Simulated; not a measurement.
# Bi2S2Br2Ca2H2Cl2, PBE: a self-consistent calculation at fixed positions

Program: an electronic-structure code (development build), plane waves with its own PAW datasets. The cell is a stack of two films. It was generated, and needn't be a real material.

## Input

Lengths are in Å, energies in eV and positions fractional. Keys for the starting density, mixing and convergence are left out.

```yaml
crystal:
  lattice:
    - [8.289376, 0.047302, 0.017338]
    - [-0.023038, -4.027961, 0.020866]
    - [0.017778, -0.043931, 8.434886]
  atoms:
    - { symbol: Bi, position: [0.661521, 0.270985, 0.396672] }
    - { symbol: Bi, position: [0.354751, 0.760294, 0.13156] }
    - { symbol: S, position: [0.528143, 0.749557, 0.402396] }
    - { symbol: S, position: [0.529171, 0.261384, 0.128057] }
    - { symbol: Br, position: [0.167242, 0.253482, 0.397729] }
    - { symbol: Br, position: [0.889503, 0.772767, 0.105963] }
    - { symbol: Ca, position: [0.466805, 0.180387, 0.923187] }
    - { symbol: Ca, position: [0.581225, 0.719694, 0.633101] }
    - { symbol: H, position: [0.464202, 0.229164, 0.686384] }
    - { symbol: H, position: [0.572216, 0.698476, 0.858692] }
    - { symbol: Cl, position: [0.810806, 0.228853, 0.741291] }
    - { symbol: Cl, position: [0.231531, 0.704619, 0.806823] }
kpoints:
  mp_grid: { grid: [2, 5, 2], shift: [0.0, 0.0, 0.0] }
magnetization:
  spin_polarized: false
scf:
  occupations: { method: fermi_dirac }
  lower_state_search: "off"
hamiltonian:
  pseudopotentials: { kind: paw }
  xc: pbe
basis:
  ecutwfc: 420
```

## Result

- Free energy: -37981.9654 eV per cell, -3165.1638 eV per atom (its zero depends on the PAW datasets)
- Energy extrapolated to zero smearing: -37981.9378 eV per cell
- Valence electrons: 92
- k-points at the start of the run: 12
- Spin: not polarised

Electrons near each atom are the smooth valence density's integral over a sphere (radii in Å: Bi 1.40, S 1.32, Br 1.40, Ca 1.40, H 0.66, Cl 1.28). The spheres may overlap, only waves up to 11 Å⁻¹ are summed, and the values aren't ionic charges.

| Atom | Electrons |
|---|---|
| Bi 1 | 13.12 |
| Bi 2 | 12.85 |
| S 3 | 6.13 |
| S 4 | 6.23 |
| Br 5 | 5.92 |
| Br 6 | 5.91 |
| Ca 7 | 9.62 |
| Ca 8 | 9.23 |
| H 9 | 0.65 |
| H 10 | 0.66 |
| Cl 11 | 6.14 |
| Cl 12 | 6.13 |

Long-wave Fourier components of the smooth valence density, as its integral over the cell times exp(-iG·r), in electrons:

| h k l | d, Å | Re | Im |
|---|---|---|---|
| 0 0 1 | 8.434 | 1.75 | -7.57 |
| 1 0 0 | 8.289 | -33.1 | 3.64 |
| 1 0 1 | 5.925 | -3.23 | -10.8 |
| 1 0 -1 | 5.899 | 2.19 | -17.5 |
| 0 0 2 | 4.217 | -0.79 | 1.15 |
| 2 0 0 | 4.144 | 2.14 | -2.66 |
| 0 1 0 | 4.028 | 0.34 | 0.30 |
| 1 0 2 | 3.765 | -7.40 | 1.26 |
| 1 0 -2 | 3.752 | -3.21 | 0.31 |
| 2 0 1 | 3.726 | 6.67 | 24.1 |
| 2 0 -1 | 3.713 | 3.94 | 24.1 |
| 0 1 1 | 3.649 | 3.73 | 7.49 |
| 1 -1 0 | 3.639 | -13.4 | -0.05 |
| 0 1 -1 | 3.620 | 4.92 | 7.68 |

This state isn't known to be the ground state.
